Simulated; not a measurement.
# NaP2O8Cs, PBE: a self-consistent calculation at fixed positions

Program: an electronic-structure code (development build), plane waves with its own PAW datasets. The cell is a known structure type with other elements put in, then strained and with its atoms displaced. It was generated, and needn't be a real material.

## Input

Lengths are in Å, energies in eV and positions fractional. Keys for the starting density, mixing and convergence are left out.

```yaml
crystal:
  lattice:
    - [4.869014, 0.015822, -0.005918]
    - [-2.420805, 4.237799, -0.039303]
    - [-0.011317, -0.093318, 9.298621]
  atoms:
    - { symbol: Na, position: [0.995812, 0.000283, 0.496486] }
    - { symbol: P, position: [0.324271, 0.664434, 0.686555] }
    - { symbol: P, position: [0.659841, 0.330214, 0.314645] }
    - { symbol: O, position: [0.331397, 0.667297, 0.84768] }
    - { symbol: O, position: [0.664921, 0.332066, 0.157274] }
    - { symbol: O, position: [0.356686, 0.062553, 0.376568] }
    - { symbol: O, position: [0.945342, 0.294666, 0.373308] }
    - { symbol: O, position: [0.710379, 0.646263, 0.376321] }
    - { symbol: O, position: [0.639066, 0.934265, 0.625894] }
    - { symbol: O, position: [0.055556, 0.719391, 0.62925] }
    - { symbol: O, position: [0.298136, 0.349522, 0.625773] }
    - { symbol: Cs, position: [0.999156, 0.999026, 0.998687] }
kpoints:
  mp_grid: { grid: [4, 4, 2], shift: [0.0, 0.5, 0.0] }
magnetization:
  spin_polarized: false
scf:
  occupations: { method: fermi_dirac }
  lower_state_search: "off"
hamiltonian:
  pseudopotentials: { kind: paw }
  xc: pbe
basis:
  ecutwfc: 420
```

## Result

- Free energy: -13203.8240 eV per cell, -1100.3187 eV per atom (its zero depends on the PAW datasets)
- Energy extrapolated to zero smearing: -13203.5433 eV per cell
- Valence electrons: 76
- k-points at the start of the run: 16
- Spin: not polarised

Electrons near each atom are the smooth valence density's integral over a sphere (radii in Å: Na 1.40, P 1.39, O 0.95, Cs 1.40). The spheres may overlap, only waves up to 11 Å⁻¹ are summed, and the values aren't ionic charges.

| Atom | Electrons |
|---|---|
| Na 1 | 9.79 |
| P 2 | 9.60 |
| P 3 | 10.02 |
| O 4 | 5.81 |
| O 5 | 5.86 |
| O 6 | 5.75 |
| O 7 | 5.68 |
| O 8 | 5.74 |
| O 9 | 5.69 |
| O 10 | 5.72 |
| O 11 | 5.69 |
| Cs 12 | 6.68 |

Long-wave Fourier components of the smooth valence density, as its integral over the cell times exp(-iG·r), in electrons:

| h k l | d, Å | Re | Im |
|---|---|---|---|
| 0 0 1 | 9.297 | -22.3 | -0.03 |
| 0 0 2 | 4.649 | 4.85 | 0.60 |
| 0 1 0 | 4.245 | 5.62 | 0.09 |
| 1 0 0 | 4.235 | 5.03 | 0.00 |
| 1 -1 0 | 4.212 | 5.61 | -0.60 |
| 0 1 -1 | 3.891 | 9.85 | -0.08 |
| 1 0 -1 | 3.872 | -19.8 | -0.22 |
| 1 -1 1 | 3.848 | -19.9 | 0.44 |
| 1 0 1 | 3.837 | 9.85 | -0.34 |
| 0 1 1 | 3.833 | -20.6 | 0.34 |
| 1 -1 -1 | 3.825 | 8.51 | 0.33 |
| 0 1 -2 | 3.166 | 13.5 | 0.27 |
| 1 0 -2 | 3.150 | 12.0 | -0.49 |
| 1 -1 2 | 3.134 | 12.2 | 0.32 |

This state isn't known to be the ground state.
